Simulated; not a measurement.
# RhRu, PBEsol with spin-orbit coupling: a self-consistent calculation at fixed positions

Program: an electronic-structure code (development build), plane waves with its own PAW datasets. The cell is a known structure type with other elements put in, at an estimated volume. It was generated, and needn't be a real material.

## Input

Lengths are in Å, energies in eV and positions fractional. Keys for the starting density, mixing and convergence are left out.

```yaml
crystal:
  lattice:
    - [0.0, 2.413103, 2.413103]
    - [2.413103, 0.0, 2.413103]
    - [2.413103, 2.413103, 0.0]
  atoms:
    - { symbol: Rh, position: [0.0, 0.0, 0.0] }
    - { symbol: Ru, position: [0.5, 0.5, 0.5] }
kpoints:
  mp_grid: { grid: [6, 6, 6], shift: [0.0, 0.0, 0.0] }
magnetization:
  noncollinear: true
  spin_orbit: true
scf:
  occupations: { method: fermi_dirac }
hamiltonian:
  pseudopotentials: { kind: paw_fr }
  xc: pbesol
basis:
  ecutwfc: 420
```

## Result

- Free energy: -12156.0614 eV per cell, -6078.0307 eV per atom (its zero depends on the PAW datasets)
- Energy extrapolated to zero smearing: -12155.9874 eV per cell
- Valence electrons: 33
- k-points at the start of the run: 16
- Spin: spinor wavefunctions, with every site's spin moment under 0.01 μB

Electrons near each atom are the smooth valence density's integral over a sphere (radii in Å: Rh 1.40, Ru 1.40). The spheres may overlap, only waves up to 11 Å⁻¹ are summed, and the values aren't ionic charges.

| Atom | Electrons |
|---|---|
| Rh 1 | 16.85 |
| Ru 2 | 15.64 |

Long-wave Fourier components of the smooth valence density, as its integral over the cell times exp(-iG·r), in electrons:

| h k l | d, Å | Re | Im |
|---|---|---|---|
| 0 0 1 | 2.786 | 1.01 | 0.00 |
| 0 1 0 | 2.786 | 1.01 | 0.00 |
| 1 0 0 | 2.786 | 1.01 | 0.00 |
| 1 1 1 | 2.786 | 1.01 | 0.00 |
| 0 1 1 | 2.413 | 16.2 | 0.00 |
| 1 0 1 | 2.413 | 16.2 | 0.00 |
| 1 1 0 | 2.413 | 16.2 | 0.00 |
| 1 2 1 | 1.706 | 9.30 | 0.00 |
| 2 1 1 | 1.706 | 9.30 | 0.00 |
| 0 1 -1 | 1.706 | 9.30 | 0.00 |
| 1 0 -1 | 1.706 | 9.30 | 0.00 |
| 1 1 2 | 1.706 | 9.30 | 0.00 |
| 1 -1 0 | 1.706 | 9.30 | 0.00 |
| 0 1 2 | 1.455 | 0.64 | 0.00 |

This state isn't known to be the ground state.
